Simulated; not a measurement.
# HoLiRb2F6, r2SCAN: a self-consistent calculation at fixed positions

Program: an electronic-structure code (development build), plane waves with its own PAW datasets. The cell is a known structure type with other elements put in, at an estimated volume. It was generated, and needn't be a real material.

## Input

Lengths are in Å, energies in eV and positions fractional. Keys for the starting density, mixing and convergence are left out.

```yaml
crystal:
  lattice:
    - [0.0, 4.2404202, 4.2404202]
    - [4.2404202, 0.0, 4.2404202]
    - [4.2404202, 4.2404202, 0.0]
  atoms:
    - { symbol: Ho, position: [0.0, 0.0, 0.0], spin: 4.0 }
    - { symbol: Li, position: [0.5, 0.5, 0.5] }
    - { symbol: Rb, position: [0.25, 0.25, 0.25] }
    - { symbol: Rb, position: [0.75, 0.75, 0.75] }
    - { symbol: F, position: [0.741721328, 0.258278672, 0.258278672] }
    - { symbol: F, position: [0.258278672, 0.741721328, 0.741721328] }
    - { symbol: F, position: [0.258278672, 0.741721328, 0.258278672] }
    - { symbol: F, position: [0.741721328, 0.258278672, 0.741721328] }
    - { symbol: F, position: [0.258278672, 0.258278672, 0.741721328] }
    - { symbol: F, position: [0.741721328, 0.741721328, 0.258278672] }
kpoints:
  mp_grid: { grid: [4, 4, 4], shift: [0.0, 0.0, 0.0] }
magnetization:
  spin_polarized: true
scf:
  occupations: { method: fermi_dirac, width: 0.0184 }
hamiltonian:
  pseudopotentials: { kind: paw }
  xc: r2scan
basis:
  ecutwfc: 500
```

## Result

- Free energy: -22969.9775 eV per cell, -2296.9977 eV per atom (its zero depends on the PAW datasets)
- Energy extrapolated to zero smearing: -22969.9775 eV per cell
- Valence electrons: 84
- k-points at the start of the run: 36 (the crystal's symmetry wasn't imposed)
- Spin: collinear
- Total spin moment of the cell: about 4.0 μB

Electrons near each atom are the smooth valence density's integral over a sphere (radii in Å: Ho 1.40, Li 1.40, Rb 1.40, F 0.96). The spheres may overlap, only waves up to 11 Å⁻¹ are summed, and the values aren't ionic charges. The spin moments are the program's own, from other spheres that don't overlap.

| Atom | Electrons | Spin moment, μB |
|---|---|---|
| Ho 1 | 18.95 | 3.92 |
| Li 2 | 3.28 | 0.00 |
| Rb 3 | 7.47 | 0.00 |
| Rb 4 | 7.47 | 0.00 |
| F 5 | 6.75 | 0.00 |
| F 6 | 6.75 | 0.00 |
| F 7 | 6.75 | 0.00 |
| F 8 | 6.75 | 0.00 |
| F 9 | 6.75 | 0.00 |
| F 10 | 6.75 | 0.00 |

Long-wave Fourier components of the smooth valence density, as its integral over the cell times exp(-iG·r), in electrons:

| h k l | d, Å | Re | Im |
|---|---|---|---|
| 0 0 1 | 4.896 | 12.7 | 0.00 |
| 0 1 0 | 4.896 | 12.7 | 0.00 |
| 1 0 0 | 4.896 | 12.7 | 0.00 |
| 1 1 1 | 4.896 | 12.7 | 0.00 |
| 0 1 1 | 4.240 | 19.3 | 0.00 |
| 1 0 1 | 4.240 | 19.3 | 0.00 |
| 1 1 0 | 4.240 | 19.3 | 0.00 |
| 0 1 -1 | 2.998 | 12.6 | 0.00 |
| 1 0 -1 | 2.998 | 12.6 | 0.00 |
| 1 1 2 | 2.998 | 12.6 | 0.00 |
| 1 2 1 | 2.998 | 12.6 | 0.00 |
| 1 -1 0 | 2.998 | 12.6 | 0.00 |
| 2 1 1 | 2.998 | 12.6 | 0.00 |
| 1 1 -1 | 2.557 | 10.8 | 0.00 |

This state isn't known to be the ground state. An open f shell has many self-consistent states, and a run often ends in a higher one.
